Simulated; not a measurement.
# Ba2Co2P2F2, r2SCAN +U: a self-consistent calculation at fixed positions

Program: an electronic-structure code (development build), plane waves with its own PAW datasets. The cell is a known structure type with other elements put in, at an estimated volume. It was generated, and needn't be a real material.

## Input

Lengths are in Å, energies in eV and positions fractional. Keys for the starting density, mixing and convergence are left out.

```yaml
crystal:
  lattice:
    - [4.090974, 0.0, 0.0]
    - [0.0, 4.090974, 0.0]
    - [0.0, 0.0, 9.303207]
  atoms:
    - { symbol: Ba, position: [0.25, 0.25, 0.33343] }
    - { symbol: Ba, position: [0.75, 0.75, 0.66657] }
    - { symbol: Co, position: [0.25, 0.75, 0.0], spin: 3.0 }
    - { symbol: Co, position: [0.75, 0.25, 0.0], spin: -3.0 }
    - { symbol: P, position: [0.75, 0.75, 0.1444] }
    - { symbol: P, position: [0.25, 0.25, 0.8556] }
    - { symbol: F, position: [0.25, 0.75, 0.5] }
    - { symbol: F, position: [0.75, 0.25, 0.5] }
kpoints:
  mp_grid: { grid: [5, 5, 2], shift: [0.0, 0.0, 0.0] }
magnetization:
  spin_polarized: true
scf:
  occupations: { method: fermi_dirac }
hamiltonian:
  pseudopotentials: { kind: paw }
  xc: r2scan
  hubbard:
    projectors: all-electron-ortho-atomic
    sites:
      - { species: Co, l: d, u_eff: 6.42 }
      - { species: F, l: p, u_eff: 0.0 }
    v: [{ species: [Co, F], l: [d, p], v: 1.15, r_cut: 5.582 }]
basis:
  ecutwfc: 500
```

## Result

- Free energy: -25335.8342 eV per cell, -3166.9793 eV per atom (its zero depends on the PAW datasets)
- Energy extrapolated to zero smearing: -25335.8342 eV per cell
- Valence electrons: 78
- k-points at the start of the run: 12
- Spin: collinear
- Total spin moment of the cell: about 0.0 μB

Electrons near each atom are the smooth valence density's integral over a sphere (radii in Å: Ba 1.40, Co 1.39, P 1.39, F 0.96). The spheres may overlap, only waves up to 11 Å⁻¹ are summed, and the values aren't ionic charges. The spin moments are the program's own, from other spheres that don't overlap.

| Atom | Electrons | Spin moment, μB |
|---|---|---|
| Ba 1 | 7.41 | 0.00 |
| Ba 2 | 7.41 | 0.00 |
| Co 3 | 16.24 | 2.62 |
| Co 4 | 16.24 | -2.62 |
| P 5 | 4.72 | 0.00 |
| P 6 | 4.72 | 0.00 |
| F 7 | 6.76 | 0.00 |
| F 8 | 6.76 | 0.00 |

Long-wave Fourier components of the smooth valence density, as its integral over the cell times exp(-iG·r), in electrons:

| h k l | d, Å | Re | Im |
|---|---|---|---|
| 0 0 1 | 9.303 | 15.8 | 0.00 |
| 0 0 2 | 4.652 | 34.4 | 0.00 |
| 0 1 1 | 3.745 | -3.96 | 0.00 |
| 0 1 -1 | 3.745 | 3.96 | 0.00 |
| 1 0 1 | 3.745 | -3.96 | 0.00 |
| 1 0 -1 | 3.745 | 3.96 | 0.00 |
| 0 0 3 | 3.101 | 17.7 | 0.00 |
| 0 1 2 | 3.072 | 10.0 | 0.00 |
| 0 1 -2 | 3.072 | -10.0 | 0.00 |
| 1 0 2 | 3.072 | 10.0 | 0.00 |
| 1 0 -2 | 3.072 | -10.0 | 0.00 |
| 1 1 0 | 2.893 | 25.5 | 0.00 |
| 1 -1 0 | 2.893 | -25.5 | 0.00 |
| 1 1 1 | 2.762 | 14.3 | 0.00 |

This state isn't known to be the ground state.
